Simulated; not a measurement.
# Mg4Pt2Si2, r2SCAN: a self-consistent calculation at fixed positions

Program: an electronic-structure code (development build), plane waves with its own PAW datasets. The cell is strained, with displaced atoms. It was generated, and needn't be a real material.

## Input

Lengths are in Å, energies in eV and positions fractional. Keys for the starting density, mixing and convergence are left out.

```yaml
crystal:
  lattice:
    - [2.198939, 3.64502, -0.006873]
    - [-2.138871, 3.61034, -0.078675]
    - [0.144179, -0.099177, 8.927002]
  atoms:
    - { symbol: Mg, position: [0.322404, 0.271161, 0.568906] }
    - { symbol: Mg, position: [0.647648, 0.645324, 0.056947] }
    - { symbol: Mg, position: [0.33515, 0.329056, 0.932342] }
    - { symbol: Mg, position: [0.729539, 0.644401, 0.389774] }
    - { symbol: Pt, position: [0.30211, 0.400278, 0.249264] }
    - { symbol: Pt, position: [0.785674, 0.615359, 0.767918] }
    - { symbol: Si, position: [0.023887, 0.005368, 0.23907] }
    - { symbol: Si, position: [0.023384, 0.004728, 0.731406] }
kpoints:
  mp_grid: { grid: [5, 5, 2], shift: [0.5, 0.5, 0.5] }
magnetization:
  spin_polarized: false
scf:
  occupations: { method: fermi_dirac }
  lower_state_search: "off"
hamiltonian:
  pseudopotentials: { kind: paw }
  xc: r2scan
basis:
  ecutwfc: 500
```

## Result

- Free energy: -34060.5612 eV per cell, -4257.5701 eV per atom (its zero depends on the PAW datasets)
- Energy extrapolated to zero smearing: -34060.5230 eV per cell
- Valence electrons: 84
- k-points at the start of the run: 25
- Spin: not polarised

Electrons near each atom are the smooth valence density's integral over a sphere (radii in Å: Mg 1.40, Pt 1.40, Si 1.40). The spheres may overlap, only waves up to 11 Å⁻¹ are summed, and the values aren't ionic charges.

| Atom | Electrons |
|---|---|
| Mg 1 | 9.03 |
| Mg 2 | 9.13 |
| Mg 3 | 9.12 |
| Mg 4 | 9.18 |
| Pt 5 | 17.34 |
| Pt 6 | 17.32 |
| Si 7 | 3.64 |
| Si 8 | 3.64 |

Long-wave Fourier components of the smooth valence density, as the integral over the cell of the density times exp(-iG·r), in electrons:

| h k l | d, Å | Re | Im |
|---|---|---|---|
| 0 0 1 | 8.921 | 3.44 | -1.59 |
| 0 0 2 | 4.461 | -14.1 | 4.91 |
| 1 0 0 | 3.749 | -10.7 | 0.06 |
| 0 1 0 | 3.694 | -30.9 | -1.36 |
| 1 1 0 | 3.627 | -28.6 | 2.11 |
| 1 0 1 | 3.477 | -15.0 | 7.43 |
| 0 1 -1 | 3.462 | -0.77 | -0.86 |
| 1 0 -1 | 3.436 | 7.24 | -4.39 |
| 1 1 -1 | 3.387 | -5.17 | 5.11 |
| 0 1 1 | 3.366 | -7.57 | 6.09 |
| 1 1 1 | 3.333 | 11.2 | -7.61 |
| 0 0 3 | 2.974 | 3.42 | 1.88 |
| 0 1 -2 | 2.903 | 11.7 | 1.41 |
| 1 0 2 | 2.894 | -14.3 | -0.51 |

This state isn't known to be the ground state.
